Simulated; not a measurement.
# PdCs2I6, PBE: a self-consistent calculation at fixed positions

Program: an electronic-structure code (development build), plane waves with its own PAW datasets. The cell is strained, with displaced atoms. It was generated, and needn't be a real material.

## Input

Lengths are in Å, energies in eV and positions fractional. Keys for the starting density, mixing and convergence are left out.

```yaml
crystal:
  lattice:
    - [-4.673213, 4.627609, 4.748258]
    - [4.714896, -4.467026, 4.632613]
    - [4.701209, 4.495022, -4.592072]
  atoms:
    - { symbol: Pd, position: [0.998331, 0.996314, 0.001221] }
    - { symbol: Cs, position: [0.750716, 0.255383, 0.496102] }
    - { symbol: Cs, position: [0.252823, 0.758749, 0.506707] }
    - { symbol: I, position: [0.791137, 0.79063, 0.585239] }
    - { symbol: I, position: [0.788786, 0.202354, 0.001991] }
    - { symbol: I, position: [0.198082, 0.197426, 0.410347] }
    - { symbol: I, position: [0.209369, 0.794235, 0.005188] }
    - { symbol: I, position: [0.644789, 0.645913, 0.000495] }
    - { symbol: I, position: [0.349798, 0.346883, 0.000652] }
kpoints:
  mp_grid: { grid: [3, 3, 3], shift: [0.0, 0.5, 0.0] }
magnetization:
  spin_polarized: false
scf:
  occupations: { method: fermi_dirac }
  lower_state_search: "off"
hamiltonian:
  pseudopotentials: { kind: paw }
  xc: pbe
basis:
  ecutwfc: 420
```

## Result

- Free energy: -63398.9350 eV per cell, -7044.3261 eV per atom (its zero depends on the PAW datasets)
- Energy extrapolated to zero smearing: -63398.9324 eV per cell
- Valence electrons: 138
- k-points at the start of the run: 14
- Spin: not polarised

Electrons near each atom are the smooth valence density's integral over a sphere (radii in Å: Pd 1.40, Cs 1.40, I 1.40). The spheres may overlap, only waves up to 11 Å⁻¹ are summed, and the values aren't ionic charges.

| Atom | Electrons |
|---|---|
| Pd 1 | 17.14 |
| Cs 2 | 6.67 |
| Cs 3 | 6.67 |
| I 4 | 15.07 |
| I 5 | 15.07 |
| I 6 | 15.07 |
| I 7 | 15.08 |
| I 8 | 15.00 |
| I 9 | 15.00 |

Long-wave Fourier components of the smooth valence density, as its integral over the cell times exp(-iG·r), in electrons:

| h k l | d, Å | Re | Im |
|---|---|---|---|
| 0 1 0 | 6.673 | 16.0 | 0.40 |
| 1 0 0 | 6.652 | 14.3 | 0.21 |
| 1 0 -1 | 6.616 | 13.3 | 0.30 |
| 0 0 1 | 6.569 | 37.0 | -1.15 |
| 1 -1 0 | 6.531 | 36.8 | -0.81 |
| 0 1 -1 | 6.428 | 14.7 | 0.47 |
| 1 -1 -1 | 4.708 | 6.34 | 0.33 |
| 1 1 -1 | 4.688 | 49.7 | 3.38 |
| 1 -1 1 | 4.559 | 5.86 | 0.12 |
| 1 1 0 | 3.873 | 19.5 | -1.37 |
| 0 1 1 | 3.862 | -12.1 | -1.07 |
| 2 0 -1 | 3.842 | 18.6 | 0.58 |
| 2 -1 -1 | 3.824 | -12.1 | -0.45 |
| 1 0 1 | 3.815 | -12.9 | -1.13 |

This state isn't known to be the ground state.
